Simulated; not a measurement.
# Co, r2SCAN: a self-consistent calculation at fixed positions

Program: an electronic-structure code (development build), plane waves with its own PAW datasets. The cell is a known structure type with other elements put in, at an estimated volume. It was generated, and needn't be a real material.

## Input

Lengths are in Å, energies in eV and positions fractional. Keys for the starting density, mixing and convergence are left out.

```yaml
crystal:
  lattice:
    - [0.0, 1.753344, 1.753344]
    - [1.753344, 0.0, 1.753344]
    - [1.753344, 1.753344, 0.0]
  atoms:
    - { symbol: Co, position: [0.0, 0.0, 0.0] }
kpoints:
  mp_grid: { grid: [9, 9, 9], shift: [0.0, 0.0, 0.0] }
magnetization:
  spin_polarized: false
scf:
  occupations: { method: fermi_dirac }
  lower_state_search: "off"
hamiltonian:
  pseudopotentials: { kind: paw }
  xc: r2scan
basis:
  ecutwfc: 500
```

## Result

- Free energy: -5131.0338 eV per cell, -5131.0338 eV per atom (its zero depends on the PAW datasets)
- Energy extrapolated to zero smearing: -5130.9949 eV per cell
- Valence electrons: 17
- k-points at the start of the run: 35
- Spin: not polarised

Electrons near each atom are the smooth valence density's integral over a sphere (radii in Å: Co 1.39). The spheres may overlap, only waves up to 11 Å⁻¹ are summed, and the values aren't ionic charges.

| Atom | Electrons |
|---|---|
| Co 1 | 17.14 |

Long-wave Fourier components of the smooth valence density, as its integral over the cell times exp(-iG·r), in electrons:

| h k l | d, Å | Re | Im |
|---|---|---|---|
| 0 0 1 | 2.025 | 9.61 | 0.00 |
| 0 1 0 | 2.025 | 9.61 | 0.00 |
| 1 0 0 | 2.025 | 9.61 | 0.00 |
| 1 1 1 | 2.025 | 9.61 | 0.00 |
| 0 1 1 | 1.753 | 8.43 | 0.00 |
| 1 0 1 | 1.753 | 8.43 | 0.00 |
| 1 1 0 | 1.753 | 8.43 | 0.00 |
| 0 1 -1 | 1.240 | 5.37 | 0.00 |
| 1 0 -1 | 1.240 | 5.37 | 0.00 |
| 1 1 2 | 1.240 | 5.37 | 0.00 |
| 1 2 1 | 1.240 | 5.37 | 0.00 |
| 1 -1 0 | 1.240 | 5.37 | 0.00 |
| 2 1 1 | 1.240 | 5.37 | 0.00 |
| 0 1 2 | 1.057 | 3.96 | 0.00 |

This state isn't known to be the ground state.
